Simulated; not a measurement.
# Pt4F12, PBE: a self-consistent calculation at fixed positions

Program: an electronic-structure code (development build), plane waves with its own PAW datasets. The cell is disordered. It was generated, and needn't be a real material.

## Input

Lengths are in Å, energies in eV and positions fractional. Keys for the starting density, mixing and convergence are left out.

```yaml
crystal:
  lattice:
    - [5.323307, 0.543709, -0.632004]
    - [-0.061256, 5.402463, -1.01358]
    - [-0.375925, 0.249981, 6.868089]
  atoms:
    - { symbol: Pt, position: [0.793802, 0.937129, 0.845312] }
    - { symbol: Pt, position: [0.834217, 0.519113, 0.439566] }
    - { symbol: Pt, position: [0.373612, 0.244204, 0.242453] }
    - { symbol: Pt, position: [0.106217, 0.425304, 0.848451] }
    - { symbol: F, position: [0.996083, 0.012625, 0.191767] }
    - { symbol: F, position: [0.879001, 0.334179, 0.10238] }
    - { symbol: F, position: [0.164949, 0.779446, 0.672667] }
    - { symbol: F, position: [0.577639, 0.91863, 0.490647] }
    - { symbol: F, position: [0.232683, 0.690563, 0.185061] }
    - { symbol: F, position: [0.555439, 0.447336, 0.988441] }
    - { symbol: F, position: [0.562251, 0.8029, 0.213526] }
    - { symbol: F, position: [0.085153, 0.847251, 0.408981] }
    - { symbol: F, position: [0.156669, 0.166869, 0.523927] }
    - { symbol: F, position: [0.350596, 0.481353, 0.580452] }
    - { symbol: F, position: [0.347048, 0.975105, 0.911918] }
    - { symbol: F, position: [0.64604, 0.239961, 0.610167] }
kpoints:
  mp_grid: { grid: [4, 4, 3], shift: [0.0, 0.0, 0.5] }
magnetization:
  spin_polarized: false
scf:
  occupations: { method: fermi_dirac }
  lower_state_search: "off"
hamiltonian:
  pseudopotentials: { kind: paw }
  xc: pbe
basis:
  ecutwfc: 420
```

## Result

- Free energy: -59751.4241 eV per cell, -3734.4640 eV per atom (its zero depends on the PAW datasets)
- Energy extrapolated to zero smearing: -59750.9734 eV per cell
- Valence electrons: 156
- k-points at the start of the run: 26
- Spin: not polarised

Electrons near each atom are the smooth valence density's integral over a sphere (radii in Å: Pt 1.40, F 0.96). The spheres may overlap, only waves up to 11 Å⁻¹ are summed, and the values aren't ionic charges.

| Atom | Electrons |
|---|---|
| Pt 1 | 16.24 |
| Pt 2 | 16.28 |
| Pt 3 | 16.23 |
| Pt 4 | 16.27 |
| F 5 | 6.52 |
| F 6 | 6.53 |
| F 7 | 6.50 |
| F 8 | 6.51 |
| F 9 | 6.49 |
| F 10 | 6.51 |
| F 11 | 6.49 |
| F 12 | 6.47 |
| F 13 | 6.52 |
| F 14 | 6.52 |
| F 15 | 6.51 |
| F 16 | 6.52 |

Long-wave Fourier components of the smooth valence density, as its integral over the cell times exp(-iG·r), in electrons:

| h k l | d, Å | Re | Im |
|---|---|---|---|
| 0 0 1 | 6.726 | -4.45 | -4.05 |
| 0 1 0 | 5.416 | -3.01 | -7.26 |
| 1 0 0 | 5.292 | 7.77 | -6.27 |
| 0 1 -1 | 4.520 | 7.63 | -4.87 |
| 1 0 -1 | 4.510 | 4.05 | -11.9 |
| 0 1 1 | 3.970 | 1.64 | -3.51 |
| 1 1 0 | 3.962 | -9.94 | 8.66 |
| 1 0 1 | 3.879 | -4.31 | 7.43 |
| 1 1 -1 | 3.781 | 17.1 | 5.29 |
| 1 -1 0 | 3.630 | -0.60 | -1.01 |
| 0 0 2 | 3.363 | -0.49 | 8.15 |
| 1 -1 -1 | 3.217 | 18.5 | 23.9 |
| 1 -1 1 | 3.172 | -14.6 | 9.32 |
| 1 1 1 | 3.136 | -11.4 | 1.59 |

This state isn't known to be the ground state.
